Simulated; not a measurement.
# NaCeO2, LDA with spin-orbit coupling: a self-consistent calculation at fixed positions

Program: an electronic-structure code (development build), plane waves with its own PAW datasets. The cell is a known structure type with other elements put in, at an estimated volume. It was generated, and needn't be a real material.

## Input

Lengths are in Å, energies in eV and positions fractional. Keys for the starting density, mixing and convergence are left out.

```yaml
crystal:
  lattice:
    - [3.400256, 0.0, 0.0]
    - [-1.700128, 2.944712, 0.0]
    - [0.0, -1.963138, 5.824609]
  atoms:
    - { symbol: Na, position: [0.5, 0.0, 0.5] }
    - { symbol: Ce, position: [0.0, 0.0, 0.0], spin: 1, spin_axis: [0.0, -0.31939, 0.94762] }
    - { symbol: O, position: [0.262, 0.524, 0.786] }
    - { symbol: O, position: [0.738, 0.476, 0.214] }
kpoints:
  mp_grid: { grid: [6, 6, 3], shift: [0.0, 0.5, 0.0] }
magnetization:
  noncollinear: true
  spin_orbit: true
scf:
  occupations: { method: fermi_dirac, width: 0.0409 }
hamiltonian:
  pseudopotentials: { kind: paw_fr }
  xc: lda
basis:
  ecutwfc: 420
```

## Result

- Free energy: -8985.6605 eV per cell, -2246.4151 eV per atom (its zero depends on the PAW datasets)
- Energy extrapolated to zero smearing: -8985.6492 eV per cell
- Valence electrons: 33
- k-points at the start of the run: 33
- Spin: spinor wavefunctions
- Total spin moment of the cell: about (0.0, 0.0, 1.0) μB

Electrons near each atom are the smooth valence density's integral over a sphere (radii in Å: Na 1.40, Ce 1.40, O 0.95). The spheres may overlap, only waves up to 11 Å⁻¹ are summed, and the values aren't ionic charges. The spin moments are the program's own, under a smooth weight round each atom that overlaps its neighbours', so an atom can show some of a neighbour's spin and they needn't add up to the total.

| Atom | Electrons | Spin moment (x, y, z), μB |
|---|---|---|
| Na 1 | 8.32 | 0.00, 0.00, 0.01 |
| Ce 2 | 9.65 | 0.00, -0.01, 0.73 |
| O 3 | 5.66 | 0.00, 0.00, 0.04 |
| O 4 | 5.66 | 0.00, 0.00, 0.04 |

Long-wave Fourier components of the smooth valence density, as the integral over the cell of the density times exp(-iG·r), in electrons:

| h k l | d, Å | Re | Im |
|---|---|---|---|
| 0 0 1 | 5.825 | 3.53 | 0.00 |
| 0 0 2 | 2.912 | 3.02 | 0.00 |
| 0 1 -1 | 2.904 | -2.87 | 0.00 |
| 1 0 0 | 2.904 | -2.87 | 0.00 |
| 1 -1 0 | 2.904 | -2.87 | 0.00 |
| 0 1 0 | 2.791 | 2.03 | 0.00 |
| 1 0 -1 | 2.791 | 2.03 | 0.00 |
| 1 -1 1 | 2.791 | 2.03 | 0.00 |
| 0 1 -2 | 2.442 | 16.4 | 0.00 |
| 1 0 1 | 2.442 | 16.4 | 0.00 |
| 1 -1 -1 | 2.442 | 16.4 | 0.00 |
| 0 1 1 | 2.252 | -5.91 | 0.00 |
| 1 0 -2 | 2.252 | -5.91 | 0.00 |
| 1 -1 2 | 2.252 | -5.91 | 0.00 |

This state isn't known to be the ground state. An open f shell has many self-consistent states, and a run often ends in a higher one.
